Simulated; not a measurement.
# Pb3Dy, r2SCAN: a self-consistent calculation at fixed positions

Program: an electronic-structure code (development build), plane waves with its own PAW datasets. The cell is a known structure type with other elements put in, at an estimated volume. It was generated, and needn't be a real material.

## Input

Lengths are in Å, energies in eV and positions fractional. Keys for the starting density, mixing and convergence are left out.

```yaml
crystal:
  lattice:
    - [4.84091251, 0.0, 0.0]
    - [0.0, 4.84091251, 0.0]
    - [0.0, 0.0, 4.84091251]
  atoms:
    - { symbol: Pb, position: [0.0, 0.5, 0.5] }
    - { symbol: Pb, position: [0.5, 0.0, 0.5] }
    - { symbol: Pb, position: [0.5, 0.5, 0.0] }
    - { symbol: Dy, position: [0.0, 0.0, 0.0] }
kpoints:
  mp_grid: { grid: [4, 4, 4], shift: [0.5, 0.5, 0.5] }
magnetization:
  spin_polarized: false
scf:
  occupations: { method: fermi_dirac }
  lower_state_search: standard
hamiltonian:
  pseudopotentials: { kind: paw }
  xc: r2scan
basis:
  ecutwfc: 500
```

## Result

- Free energy: -46377.9177 eV per cell, -11594.4794 eV per atom (its zero depends on the PAW datasets)
- Energy extrapolated to zero smearing: -46377.7485 eV per cell
- Valence electrons: 62
- k-points at the start of the run: 32 (the crystal's symmetry wasn't imposed)
- Spin: not polarised

Electrons near each atom are the smooth valence density's integral over a sphere (radii in Å: Pb 1.40, Dy 1.40). The spheres may overlap, only waves up to 11 Å⁻¹ are summed, and the values aren't ionic charges.

| Atom | Electrons |
|---|---|
| Pb 1 | 12.06 |
| Pb 2 | 12.06 |
| Pb 3 | 12.06 |
| Dy 4 | 17.80 |

Long-wave Fourier components of the smooth valence density, as its integral over the cell times exp(-iG·r), in electrons:

| h k l | d, Å | Re | Im |
|---|---|---|---|
| 0 0 1 | 4.841 | 5.49 | 0.00 |
| 0 1 0 | 4.841 | 5.49 | 0.00 |
| 1 0 0 | 4.841 | 5.49 | 0.00 |
| 0 1 1 | 3.423 | 5.18 | 0.00 |
| 0 1 -1 | 3.423 | 5.18 | 0.00 |
| 1 0 1 | 3.423 | 5.18 | 0.00 |
| 1 0 -1 | 3.423 | 5.18 | 0.00 |
| 1 1 0 | 3.423 | 5.18 | 0.00 |
| 1 -1 0 | 3.423 | 5.18 | 0.00 |
| 1 1 1 | 2.795 | 32.7 | 0.00 |
| 1 1 -1 | 2.795 | 32.7 | 0.00 |
| 1 -1 1 | 2.795 | 32.7 | 0.00 |
| 1 -1 -1 | 2.795 | 32.7 | 0.00 |
| 0 0 2 | 2.421 | 27.9 | 0.00 |

This state isn't known to be the ground state.
